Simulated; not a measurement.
# NaO2Rh, r2SCAN: a self-consistent calculation at fixed positions

Program: an electronic-structure code (development build), plane waves with its own PAW datasets. The cell is strained, with displaced atoms. It was generated, and needn't be a real material.

## Input

Lengths are in Å, energies in eV and positions fractional. Keys for the starting density, mixing and convergence are left out.

```yaml
crystal:
  lattice:
    - [3.086027, 0.087471, -0.090785]
    - [-1.467261, 2.639371, -0.005903]
    - [-0.202219, -1.88772, 5.328573]
  atoms:
    - { symbol: Na, position: [0.009576, 0.028386, 0.013984] }
    - { symbol: O, position: [0.294614, 0.493482, 0.720369] }
    - { symbol: O, position: [0.787587, 0.514866, 0.291479] }
    - { symbol: Rh, position: [0.517271, 0.042805, 0.501502] }
kpoints:
  mp_grid: { grid: [7, 7, 4], shift: [0.0, 0.5, 0.5] }
magnetization:
  spin_polarized: false
scf:
  occupations: { method: fermi_dirac, width: 0.0104 }
  lower_state_search: "off"
hamiltonian:
  pseudopotentials: { kind: paw }
  xc: r2scan
basis:
  ecutwfc: 500
```

## Result

- Free energy: -9040.7840 eV per cell, -2260.1960 eV per atom (its zero depends on the PAW datasets)
- Energy extrapolated to zero smearing: -9040.7840 eV per cell
- Valence electrons: 38
- k-points at the start of the run: 98
- Spin: not polarised

Electrons near each atom are the smooth valence density's integral over a sphere (radii in Å: Na 1.40, O 0.95, Rh 1.40). The spheres may overlap, only waves up to 11 Å⁻¹ are summed, and the values aren't ionic charges.

| Atom | Electrons |
|---|---|
| Na 1 | 8.57 |
| O 2 | 5.68 |
| O 3 | 5.69 |
| Rh 4 | 16.44 |

Long-wave Fourier components of the smooth valence density, as the integral over the cell of the density times exp(-iG·r), in electrons:

| h k l | d, Å | Re | Im |
|---|---|---|---|
| 0 0 1 | 5.285 | -8.86 | -0.47 |
| 1 0 0 | 2.665 | -3.39 | 0.72 |
| 0 1 -1 | 2.657 | -1.63 | 1.86 |
| 0 0 2 | 2.643 | 8.28 | -0.73 |
| 1 0 -1 | 2.642 | 8.02 | 0.98 |
| 1 -1 0 | 2.586 | -2.23 | -0.88 |
| 0 1 0 | 2.511 | 6.95 | -3.30 |
| 1 -1 1 | 2.455 | 7.44 | 3.54 |
| 0 1 -2 | 2.257 | 20.0 | -1.67 |
| 1 -1 -1 | 2.210 | 19.6 | 1.21 |
| 1 0 1 | 2.183 | 19.4 | -3.64 |
| 1 0 -2 | 2.145 | 0.97 | 0.78 |
| 0 1 1 | 2.011 | 0.30 | 0.36 |
| 1 -1 2 | 1.985 | 0.68 | -1.86 |

This state isn't known to be the ground state.
